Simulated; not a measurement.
# Os4Th2, r2SCAN: a self-consistent calculation at fixed positions

Program: an electronic-structure code (development build), plane waves with its own PAW datasets. The cell is strained, with displaced atoms. It was generated, and needn't be a real material.

## Input

Lengths are in Å, energies in eV and positions fractional. Keys for the starting density, mixing and convergence are left out.

```yaml
crystal:
  lattice:
    - [-0.032702, 3.846689, 3.822123]
    - [3.819699, -0.015453, 3.804875]
    - [3.802946, 3.812688, 0.0013]
  atoms:
    - { symbol: Os, position: [0.563729, 0.622569, 0.675937] }
    - { symbol: Os, position: [0.095248, 0.680183, 0.637458] }
    - { symbol: Os, position: [0.674303, 0.612566, 0.038701] }
    - { symbol: Os, position: [0.599166, 0.187124, 0.623077] }
    - { symbol: Th, position: [0.98259, 0.036845, 0.954016] }
    - { symbol: Th, position: [0.256377, 0.248803, 0.2092] }
kpoints:
  mp_grid: { grid: [4, 4, 4], shift: [0.5, 0.0, 0.5] }
magnetization:
  spin_polarized: false
scf:
  occupations: { method: fermi_dirac }
  lower_state_search: "off"
hamiltonian:
  pseudopotentials: { kind: paw }
  xc: r2scan
basis:
  ecutwfc: 500
```

## Result

- Free energy: -72078.2149 eV per cell, -12013.0358 eV per atom (its zero depends on the PAW datasets)
- Energy extrapolated to zero smearing: -72078.1311 eV per cell
- Valence electrons: 88
- k-points at the start of the run: 32
- Spin: not polarised

Electrons near each atom are the smooth valence density's integral over a sphere (radii in Å: Os 1.40, Th 1.40). The spheres may overlap, only waves up to 11 Å⁻¹ are summed, and the values aren't ionic charges.

| Atom | Electrons |
|---|---|
| Os 1 | 15.49 |
| Os 2 | 15.39 |
| Os 3 | 15.49 |
| Os 4 | 15.19 |
| Th 5 | 8.85 |
| Th 6 | 8.83 |

Long-wave Fourier components of the smooth valence density, as its integral over the cell times exp(-iG·r), in electrons:

| h k l | d, Å | Re | Im |
|---|---|---|---|
| 1 0 0 | 4.450 | -10.1 | 9.68 |
| 0 1 0 | 4.423 | -11.7 | 7.66 |
| 1 1 1 | 4.400 | -13.1 | -6.59 |
| 0 0 1 | 4.398 | -1.93 | 21.1 |
| 1 0 1 | 3.837 | -1.44 | 0.82 |
| 0 1 1 | 3.827 | -10.2 | -2.58 |
| 1 1 0 | 3.813 | 6.14 | 0.28 |
| 1 -1 0 | 2.728 | 7.06 | -7.87 |
| 2 1 1 | 2.711 | 6.59 | -2.35 |
| 1 0 -1 | 2.707 | 6.74 | 9.06 |
| 0 1 -1 | 2.698 | 6.13 | 5.12 |
| 1 2 1 | 2.696 | 5.27 | 3.01 |
| 1 1 2 | 2.692 | 7.57 | -5.66 |
| 2 0 1 | 2.324 | 4.48 | 16.6 |

This state isn't known to be the ground state.
